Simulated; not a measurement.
# Sr2GaTaO6, HSE06: a self-consistent calculation at fixed positions

Program: an electronic-structure code (development build), plane waves with its own PAW datasets. The cell is strained, with displaced atoms. It was generated, and needn't be a real material.

## Input

Lengths are in Å, energies in eV and positions fractional. Keys for the starting density, mixing and convergence are left out.

```yaml
crystal:
  lattice:
    - [0.055756, 5.559634, 0.03424]
    - [5.541625, 0.055756, -0.081527]
    - [2.856412, 2.783452, -3.930642]
  atoms:
    - { symbol: Sr, position: [0.722753, 0.273412, 0.447626] }
    - { symbol: Sr, position: [0.226194, 0.816158, 0.48083] }
    - { symbol: Ga, position: [0.013864, 0.990701, 0.010129] }
    - { symbol: Ta, position: [0.499183, 0.486597, 0.02593] }
    - { symbol: O, position: [0.226377, 0.247793, 0.479583] }
    - { symbol: O, position: [0.711681, 0.774927, 0.518874] }
    - { symbol: O, position: [0.229319, 0.281753, 0.984185] }
    - { symbol: O, position: [0.180248, 0.682279, 0.110471] }
    - { symbol: O, position: [0.801426, 0.728359, 0.005102] }
    - { symbol: O, position: [0.765213, 0.268736, 0.960355] }
kpoints:
  mp_grid: { grid: [2, 2, 3], shift: [0, 0, 0] }
magnetization:
  spin_polarized: false
scf:
  occupations: { method: fermi_dirac }
hamiltonian:
  pseudopotentials: { kind: paw }
  xc: hse06
basis:
  ecutwfc: 420
```

## Result

The hybrid ran on the mesh above. Its free energy and density were then corrected to a 4×4×5 mesh, by adding the change that a PBE run showed between the two meshes.

- Free energy: -24223.3523 eV per cell, -2422.3352 eV per atom (its zero depends on the PAW datasets)
- Valence electrons: 82
- k-points at the start of the run: 8
- Spin: not polarised

Electrons near each atom are the smooth valence density's integral over a sphere (radii in Å: Sr 1.40, Ga 1.40, Ta 1.40, O 0.95). The spheres may overlap, only waves up to 11 Å⁻¹ are summed, and the values aren't ionic charges.

| Atom | Electrons |
|---|---|
| Sr 1 | 8.20 |
| Sr 2 | 8.14 |
| Ga 3 | 13.01 |
| Ta 4 | 12.19 |
| O 5 | 5.91 |
| O 6 | 5.79 |
| O 7 | 5.78 |
| O 8 | 5.82 |
| O 9 | 5.83 |
| O 10 | 5.81 |

Long-wave Fourier components of the smooth valence density, as its integral over the cell times exp(-iG·r), in electrons:

| h k l | d, Å | Re | Im |
|---|---|---|---|
| 0 1 1 | 4.583 | -2.88 | 0.79 |
| 1 0 0 | 4.556 | 6.16 | -0.80 |
| 1 0 1 | 4.502 | 3.12 | 0.04 |
| 0 1 0 | 4.456 | -0.44 | -1.01 |
| 1 1 1 | 3.964 | 16.8 | 0.58 |
| 0 0 1 | 3.905 | 15.5 | -6.44 |
| 1 -1 0 | 3.884 | 16.3 | -5.38 |
| 1 1 2 | 2.799 | 12.9 | -1.72 |
| 1 -1 -1 | 2.796 | 15.1 | -3.32 |
| 2 0 1 | 2.779 | 13.3 | 4.89 |
| 0 2 1 | 2.769 | 13.0 | -3.71 |
| 1 1 0 | 2.765 | 12.5 | 1.72 |
| 1 -1 1 | 2.714 | 12.3 | 0.92 |
| 1 2 2 | 2.395 | 4.38 | 0.02 |

This state isn't known to be the ground state.
